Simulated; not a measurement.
# InCs2Cl6, PBE: a self-consistent calculation at fixed positions

Program: an electronic-structure code (development build), plane waves with its own PAW datasets. The cell is a known structure type with other elements put in, then strained and with its atoms displaced. It was generated, and needn't be a real material.

## Input

Lengths are in Å, energies in eV and positions fractional. Keys for the starting density, mixing and convergence are left out.

```yaml
crystal:
  lattice:
    - [-0.014004, 5.243356, 5.238086]
    - [5.221311, 0.004259, 5.219824]
    - [5.226709, 5.230491, -0.001139]
  atoms:
    - { symbol: In, position: [0.985316, 0.996392, 0.989738] }
    - { symbol: Cs, position: [0.275715, 0.237102, 0.272718] }
    - { symbol: Cs, position: [0.760547, 0.737974, 0.742506] }
    - { symbol: Cl, position: [0.760144, 0.25675, 0.19607] }
    - { symbol: Cl, position: [0.245464, 0.733541, 0.280363] }
    - { symbol: Cl, position: [0.236144, 0.790016, 0.730606] }
    - { symbol: Cl, position: [0.7235, 0.264691, 0.790255] }
    - { symbol: Cl, position: [0.263298, 0.274203, 0.702055] }
    - { symbol: Cl, position: [0.739636, 0.744051, 0.275005] }
kpoints:
  mp_grid: { grid: [3, 3, 3], shift: [0.0, 0.0, 0.5] }
magnetization:
  spin_polarized: false
scf:
  occupations: { method: fermi_dirac }
  lower_state_search: "off"
hamiltonian:
  pseudopotentials: { kind: paw }
  xc: pbe
basis:
  ecutwfc: 420
```

## Result

- Free energy: -23428.0180 eV per cell, -2603.1131 eV per atom (its zero depends on the PAW datasets)
- Energy extrapolated to zero smearing: -23427.8808 eV per cell
- Valence electrons: 73
- k-points at the start of the run: 14
- Spin: not polarised

Electrons near each atom are the smooth valence density's integral over a sphere (radii in Å: In 1.40, Cs 1.40, Cl 1.28). The spheres may overlap, only waves up to 11 Å⁻¹ are summed, and the values aren't ionic charges.

| Atom | Electrons |
|---|---|
| In 1 | 11.34 |
| Cs 2 | 6.70 |
| Cs 3 | 6.69 |
| Cl 4 | 6.18 |
| Cl 5 | 6.08 |
| Cl 6 | 6.18 |
| Cl 7 | 6.19 |
| Cl 8 | 6.09 |
| Cl 9 | 6.15 |

Long-wave Fourier components of the smooth valence density, as its integral over the cell times exp(-iG·r), in electrons:

| h k l | d, Å | Re | Im |
|---|---|---|---|
| 1 0 0 | 6.059 | 9.40 | 1.02 |
| 0 0 1 | 6.039 | 8.50 | 0.76 |
| 1 1 1 | 6.037 | 15.6 | 1.88 |
| 0 1 0 | 6.030 | 9.83 | 0.11 |
| 1 0 1 | 5.235 | 9.39 | 8.35 |
| 0 1 1 | 5.231 | 9.51 | -2.62 |
| 1 1 0 | 5.229 | 9.54 | 2.01 |
| 2 1 1 | 3.706 | 7.51 | 1.90 |
| 1 0 -1 | 3.705 | 8.42 | 5.09 |
| 1 -1 0 | 3.703 | 8.41 | -2.80 |
| 1 1 2 | 3.697 | 8.52 | 1.91 |
| 0 1 -1 | 3.694 | 8.13 | -3.50 |
| 1 2 1 | 3.692 | 8.06 | 1.65 |
| 2 0 1 | 3.162 | 10.5 | 1.71 |

This state isn't known to be the ground state.
